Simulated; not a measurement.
# RhSe2, ωPBEh: a self-consistent calculation at fixed positions

Program: an electronic-structure code (development build), plane waves with its own PAW datasets. The cell is a known structure type with other elements put in, then strained and with its atoms displaced. It was generated, and needn't be a real material.

## Input

Lengths are in Å, energies in eV and positions fractional. Keys for the starting density, mixing and convergence are left out.

```yaml
crystal:
  lattice:
    - [3.646208, 0.132132, 0.065416]
    - [-1.708675, 3.052865, -0.042379]
    - [0.111074, -0.01896, 5.778331]
  atoms:
    - { symbol: Rh, position: [0.03702, 0.005555, 0.952971], spin: 0.7 }
    - { symbol: Se, position: [0.21133, 0.584151, 0.235991] }
    - { symbol: Se, position: [0.623867, 0.258053, 0.707827] }
  symmetry: { detect: false, time_reversal: true }
kpoints:
  mp_grid: { grid: [3, 4, 2], shift: [0, 0, 0] }
magnetization:
  spin_polarized: true
scf:
  occupations: { method: cold, width: 0.0266 }
hamiltonian:
  pseudopotentials: { kind: paw }
  xc: wpbeh
basis:
  ecutwfc: 420
```

## Result

The hybrid ran on the mesh above. Its free energy and density were then corrected to a 6×6×3 mesh, by adding the change that a PBE run showed between the two meshes.

- Free energy: -17343.5172 eV per cell, -5781.1724 eV per atom (its zero depends on the PAW datasets)
- Valence electrons: 49
- k-points at the start of the run: 14
- Spin: collinear
- Total spin moment of the cell: about 0.1 μB

Electrons near each atom are the smooth valence density's integral over a sphere (radii in Å: Rh 1.40, Se 1.40). The spheres may overlap, only waves up to 11 Å⁻¹ are summed, and the values aren't ionic charges. The spin moments are the program's own, from other spheres that don't overlap.

| Atom | Electrons | Spin moment, μB |
|---|---|---|
| Rh 1 | 16.31 | -0.03 |
| Se 2 | 14.88 | -0.03 |
| Se 3 | 14.98 | 0.00 |

Long-wave Fourier components of the smooth valence density, as its integral over the cell times exp(-iG·r), in electrons:

| h k l | d, Å | Re | Im |
|---|---|---|---|
| 0 0 1 | 5.775 | 11.7 | 3.86 |
| 1 0 0 | 3.245 | 5.64 | -5.68 |
| 0 1 0 | 3.113 | 0.84 | -5.88 |
| 1 -1 0 | 3.045 | -4.29 | -2.46 |
| 0 0 2 | 2.888 | -10.9 | -1.39 |
| 1 0 1 | 2.865 | -4.84 | -12.0 |
| 1 0 -1 | 2.795 | 27.7 | 1.64 |
| 0 1 -1 | 2.750 | -6.27 | -8.43 |
| 1 -1 1 | 2.734 | 25.4 | 4.12 |
| 0 1 1 | 2.731 | 23.7 | 13.8 |
| 1 -1 -1 | 2.655 | -4.74 | -2.51 |
| 1 0 2 | 2.189 | 11.9 | 8.27 |
| 1 -1 2 | 2.134 | 15.0 | 6.06 |
| 1 0 -2 | 2.127 | 6.56 | -5.13 |

This state isn't known to be the ground state.
